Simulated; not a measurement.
# PtHf2, PBE: a self-consistent calculation at fixed positions

Program: an electronic-structure code (development build), plane waves with its own PAW datasets. The cell is a known structure type with other elements put in, at an estimated volume. It was generated, and needn't be a real material.

## Input

Lengths are in Å, energies in eV and positions fractional. Keys for the starting density, mixing and convergence are left out.

```yaml
crystal:
  lattice:
    - [0.0, 3.286075, 0.0]
    - [3.286075, 0.0, 0.0]
    - [1.643037, 1.643037, -5.590168]
  atoms:
    - { symbol: Pt, position: [0.0, 0.0, 0.0] }
    - { symbol: Hf, position: [0.33, 0.33, 0.34] }
    - { symbol: Hf, position: [0.67, 0.67, 0.66] }
kpoints:
  mp_grid: { grid: [6, 6, 3], shift: [0.0, 0.0, 0.5] }
magnetization:
  spin_polarized: false
scf:
  occupations: { method: methfessel_paxton, width: 0.0994 }
  lower_state_search: "off"
hamiltonian:
  pseudopotentials: { kind: paw }
  xc: pbe
basis:
  ecutwfc: 420
```

## Result

- Free energy: -43967.5415 eV per cell, -14655.8472 eV per atom (its zero depends on the PAW datasets)
- Energy extrapolated to zero smearing: -43967.5412 eV per cell
- Valence electrons: 70
- k-points at the start of the run: 34
- Spin: not polarised

Electrons near each atom are the smooth valence density's integral over a sphere (radii in Å: Pt 1.40, Hf 1.40). The spheres may overlap, only waves up to 11 Å⁻¹ are summed, and the values aren't ionic charges.

| Atom | Electrons |
|---|---|
| Pt 1 | 16.90 |
| Hf 2 | 24.03 |
| Hf 3 | 24.03 |

Long-wave Fourier components of the smooth valence density, as the integral over the cell of the density times exp(-iG·r), in electrons:

| h k l | d, Å | Re | Im |
|---|---|---|---|
| 0 0 1 | 5.590 | -9.00 | 0.00 |
| 0 1 0 | 3.153 | -5.88 | 0.00 |
| 1 0 0 | 3.153 | -5.88 | 0.00 |
| 0 1 1 | 3.153 | -5.88 | 0.00 |
| 1 0 1 | 3.153 | -5.88 | 0.00 |
| 0 0 2 | 2.795 | -3.83 | 0.00 |
| 0 1 -1 | 2.465 | 38.6 | 0.00 |
| 1 0 -1 | 2.465 | 38.6 | 0.00 |
| 0 1 2 | 2.465 | 38.6 | 0.00 |
| 1 0 2 | 2.465 | 38.6 | 0.00 |
| 1 1 1 | 2.324 | 36.3 | 0.00 |
| 1 -1 0 | 2.324 | 36.3 | 0.00 |
| 1 1 0 | 2.146 | -6.85 | 0.00 |
| 1 1 2 | 2.146 | -6.86 | 0.00 |

This state isn't known to be the ground state.
